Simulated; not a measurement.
# Hg2Na6S4, a composed functional: a self-consistent calculation at fixed positions

Program: an electronic-structure code (development build), plane waves with its own PAW datasets. The cell is a known structure type with other elements put in, at an estimated volume, with no exact symmetry. It was generated, and needn't be a real material.

## Input

Lengths are in Å, energies in eV and positions fractional. Keys for the starting density, mixing and convergence are left out.

```yaml
crystal:
  lattice:
    - [-0.02179814, 0.02124358, 7.00238869]
    - [6.49856186, 0.00704015, -0.02016649]
    - [3.26712105, 6.37956397, -3.4918994]
  atoms:
    - { symbol: Hg, position: [0.005378, 0.006506, 0.995929] }
    - { symbol: Hg, position: [0.505196, 0.02011, 0.993515] }
    - { symbol: Na, position: [0.270732, 0.52021, 0.986545] }
    - { symbol: Na, position: [0.782928, 0.502262, 0.004435] }
    - { symbol: S, position: [0.110069, 0.155061, 0.243247] }
    - { symbol: S, position: [0.849736, 0.83336, 0.746236] }
    - { symbol: S, position: [0.364151, 0.391257, 0.735275] }
    - { symbol: S, position: [0.657236, 0.579472, 0.256927] }
    - { symbol: Na, position: [0.45923, 0.788251, 0.434312] }
    - { symbol: Na, position: [0.982827, 0.238652, 0.508994] }
    - { symbol: Na, position: [0.556134, 0.205466, 0.539383] }
    - { symbol: Na, position: [0.955089, 0.769038, 0.48153] }
kpoints:
  mp_grid: { grid: [3, 3, 3], shift: [0.0, 0.0, 0.0] }
magnetization:
  spin_polarized: false
scf:
  occupations: { method: fermi_dirac }
  lower_state_search: "off"
hamiltonian:
  pseudopotentials: { kind: paw }
  xc: { exchange: { slater: 0.87, rpbe: 0.13 }, correlation: lda }
basis:
  ecutwfc: 420
```

## Result

- Free energy: -39488.5488 eV per cell, -3290.7124 eV per atom (its zero depends on the PAW datasets)
- Energy extrapolated to zero smearing: -39488.4587 eV per cell
- Valence electrons: 118
- k-points at the start of the run: 14
- Spin: not polarised

Electrons near each atom are the smooth valence density's integral over a sphere (radii in Å: Hg 1.40, Na 1.40, S 1.32). The spheres may overlap, only waves up to 11 Å⁻¹ are summed, and the values aren't ionic charges.

| Atom | Electrons |
|---|---|
| Hg 1 | 18.65 |
| Hg 2 | 18.67 |
| Na 3 | 8.28 |
| Na 4 | 8.43 |
| S 5 | 5.34 |
| S 6 | 5.34 |
| S 7 | 5.37 |
| S 8 | 5.29 |
| Na 9 | 8.27 |
| Na 10 | 8.35 |
| Na 11 | 8.32 |
| Na 12 | 8.31 |

Long-wave Fourier components of the smooth valence density, as its integral over the cell times exp(-iG·r), in electrons:

| h k l | d, Å | Re | Im |
|---|---|---|---|
| 0 0 1 | 6.387 | 19.6 | -0.19 |
| 1 0 0 | 6.156 | 1.78 | 5.10 |
| 1 0 -1 | 6.124 | -0.37 | -3.12 |
| 0 1 1 | 5.797 | 17.3 | -0.81 |
| 0 1 0 | 5.787 | 21.3 | -2.28 |
| 1 -1 -1 | 4.778 | 2.18 | -2.52 |
| 1 1 0 | 4.748 | -0.53 | 0.85 |
| 1 -1 0 | 3.830 | 7.94 | -0.53 |
| 1 -1 -2 | 3.821 | -12.9 | 0.12 |
| 1 1 1 | 3.821 | -19.3 | -0.76 |
| 1 1 -1 | 3.800 | 18.5 | 1.42 |
| 1 0 1 | 3.648 | -0.05 | -4.23 |
| 1 0 -2 | 3.628 | 0.25 | 4.42 |
| 0 1 2 | 3.565 | 8.94 | -1.06 |

This state isn't known to be the ground state.
